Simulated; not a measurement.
# Pd2Ag2Se10Rb2, r2SCAN: a self-consistent calculation at fixed positions

Program: an electronic-structure code (development build), plane waves with its own PAW datasets. The cell is a known structure type with other elements put in, at an estimated volume. It was generated, and needn't be a real material.

## Input

Lengths are in Å, energies in eV and positions fractional. Keys for the starting density, mixing and convergence are left out.

```yaml
crystal:
  lattice:
    - [6.258251, 0.0, 0.0]
    - [0.0, 7.273102, 0.0]
    - [-1.914326, 0.0, 8.794619]
  atoms:
    - { symbol: Pd, position: [0.5, 0.0, 0.5] }
    - { symbol: Pd, position: [0.5, 0.5, 0.5] }
    - { symbol: Ag, position: [0.1108, 0.25, 0.6099] }
    - { symbol: Ag, position: [0.8892, 0.75, 0.3901] }
    - { symbol: Se, position: [0.724, 0.25, 0.6359] }
    - { symbol: Se, position: [0.276, 0.75, 0.3641] }
    - { symbol: Se, position: [0.7088, 0.25, 0.8933] }
    - { symbol: Se, position: [0.2912, 0.75, 0.1067] }
    - { symbol: Se, position: [0.0432, 0.75, 0.6597] }
    - { symbol: Se, position: [0.9568, 0.25, 0.3403] }
    - { symbol: Se, position: [0.3115, 0.9874, 0.7129] }
    - { symbol: Se, position: [0.6885, 0.4874, 0.2871] }
    - { symbol: Se, position: [0.6885, 0.0126, 0.2871] }
    - { symbol: Se, position: [0.3115, 0.5126, 0.7129] }
    - { symbol: Rb, position: [0.2553, 0.25, 0.0493] }
    - { symbol: Rb, position: [0.7447, 0.75, 0.9507] }
kpoints:
  mp_grid: { grid: [3, 3, 2], shift: [0.0, 0.5, 0.5] }
magnetization:
  spin_polarized: false
scf:
  occupations: { method: fermi_dirac }
  lower_state_search: "off"
hamiltonian:
  pseudopotentials: { kind: paw }
  xc: r2scan
basis:
  ecutwfc: 500
```

## Result

- Free energy: -90522.6284 eV per cell, -5657.6643 eV per atom (its zero depends on the PAW datasets)
- Energy extrapolated to zero smearing: -90522.6278 eV per cell
- Valence electrons: 252
- k-points at the start of the run: 6
- Spin: not polarised

Electrons near each atom are the smooth valence density's integral over a sphere (radii in Å: Pd 1.40, Ag 1.40, Se 1.40, Rb 1.40). The spheres may overlap, only waves up to 11 Å⁻¹ are summed, and the values aren't ionic charges.

| Atom | Electrons |
|---|---|
| Pd 1 | 17.45 |
| Pd 2 | 17.45 |
| Ag 3 | 18.49 |
| Ag 4 | 18.49 |
| Se 5 | 15.22 |
| Se 6 | 15.22 |
| Se 7 | 15.01 |
| Se 8 | 15.01 |
| Se 9 | 15.14 |
| Se 10 | 15.14 |
| Se 11 | 15.18 |
| Se 12 | 15.18 |
| Se 13 | 15.18 |
| Se 14 | 15.18 |
| Rb 15 | 7.46 |
| Rb 16 | 7.46 |

Long-wave Fourier components of the smooth valence density, as its integral over the cell times exp(-iG·r), in electrons:

| h k l | d, Å | Re | Im |
|---|---|---|---|
| 0 0 1 | 8.795 | -72.8 | 0.00 |
| 1 0 0 | 6.115 | -12.7 | 0.00 |
| 1 0 -1 | 5.611 | -29.7 | 0.00 |
| 0 1 1 | 5.605 | 27.8 | 0.00 |
| 0 1 -1 | 5.605 | -27.8 | 0.00 |
| 1 1 0 | 4.681 | 30.6 | 0.00 |
| 1 -1 0 | 4.681 | -30.6 | 0.00 |
| 1 0 1 | 4.584 | 26.1 | 0.00 |
| 1 1 -1 | 4.443 | 14.1 | 0.00 |
| 1 -1 -1 | 4.443 | -14.1 | 0.00 |
| 0 0 2 | 4.397 | -10.6 | 0.00 |
| 1 0 -2 | 3.996 | 33.7 | 0.00 |
| 1 1 1 | 3.878 | -8.45 | 0.00 |
| 1 -1 1 | 3.878 | 8.45 | 0.00 |

This state isn't known to be the ground state.
